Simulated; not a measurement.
# VMn2Ru3As3, PBE: a self-consistent calculation at fixed positions

Program: an electronic-structure code (development build), plane waves with its own PAW datasets. The cell is a crystal's, with a point defect. It was generated, and needn't be a real material.

## Input

Lengths are in Å, energies in eV and positions fractional. Keys for the starting density, mixing and convergence are left out.

```yaml
crystal:
  lattice:
    - [6.410182, 0.0094, 0.184963]
    - [-3.19695, 5.830515, -0.097522]
    - [0.102595, -0.003228, 3.49207]
  atoms:
    - { symbol: V, position: [0.609503, 0.01041, 0.482296] }
    - { symbol: Mn, position: [0.397202, 0.37184, 0.511736] }
    - { symbol: Mn, position: [0.995681, 0.560084, 0.505834] }
    - { symbol: Ru, position: [0.232011, 0.999097, 0.065742] }
    - { symbol: Ru, position: [0.742199, 0.713173, 0.950879] }
    - { symbol: Ru, position: [0.997112, 0.268651, 0.966013] }
    - { symbol: As, position: [0.961277, 0.977276, 0.532102] }
    - { symbol: As, position: [0.315256, 0.675223, 0.982274] }
    - { symbol: As, position: [0.672706, 0.327856, 0.975199] }
kpoints:
  mp_grid: { grid: [3, 3, 5], shift: [0.0, 0.5, 0.5] }
magnetization:
  spin_polarized: false
scf:
  occupations: { method: fermi_dirac }
  lower_state_search: "off"
hamiltonian:
  pseudopotentials: { kind: paw }
  xc: pbe
basis:
  ecutwfc: 420
```

## Result

- Free energy: -42912.5563 eV per cell, -4768.0618 eV per atom (its zero depends on the PAW datasets)
- Energy extrapolated to zero smearing: -42912.2979 eV per cell
- Valence electrons: 136
- k-points at the start of the run: 23
- Spin: not polarised

Electrons near each atom are the smooth valence density's integral over a sphere (radii in Å: V 1.40, Mn 1.40, Ru 1.40, As 1.40). The spheres may overlap, only waves up to 11 Å⁻¹ are summed, and the values aren't ionic charges.

| Atom | Electrons |
|---|---|
| V 1 | 12.20 |
| Mn 2 | 14.38 |
| Mn 3 | 14.64 |
| Ru 4 | 15.41 |
| Ru 5 | 15.50 |
| Ru 6 | 15.53 |
| As 7 | 15.14 |
| As 8 | 14.41 |
| As 9 | 14.74 |

Long-wave Fourier components of the smooth valence density, as its integral over the cell times exp(-iG·r), in electrons:

| h k l | d, Å | Re | Im |
|---|---|---|---|
| 0 1 0 | 5.835 | -0.55 | -3.68 |
| 1 0 0 | 5.620 | 10.0 | 2.54 |
| 1 -1 0 | 5.606 | 2.22 | -2.80 |
| 0 0 1 | 3.488 | 10.3 | 6.65 |
| 1 1 0 | 3.329 | 5.69 | 1.60 |
| 1 -2 0 | 3.320 | 12.3 | -0.49 |
| 2 -1 0 | 3.201 | 2.78 | 5.34 |
| 1 -1 1 | 3.033 | -11.4 | 2.10 |
| 1 0 1 | 3.032 | -10.7 | 1.30 |
| 0 1 -1 | 2.996 | -4.35 | 8.50 |
| 0 1 1 | 2.991 | -5.08 | -3.32 |
| 0 2 0 | 2.918 | 5.03 | 3.21 |
| 1 0 -1 | 2.899 | 2.60 | -4.09 |
| 1 -1 -1 | 2.895 | -2.70 | -5.33 |

This state isn't known to be the ground state.
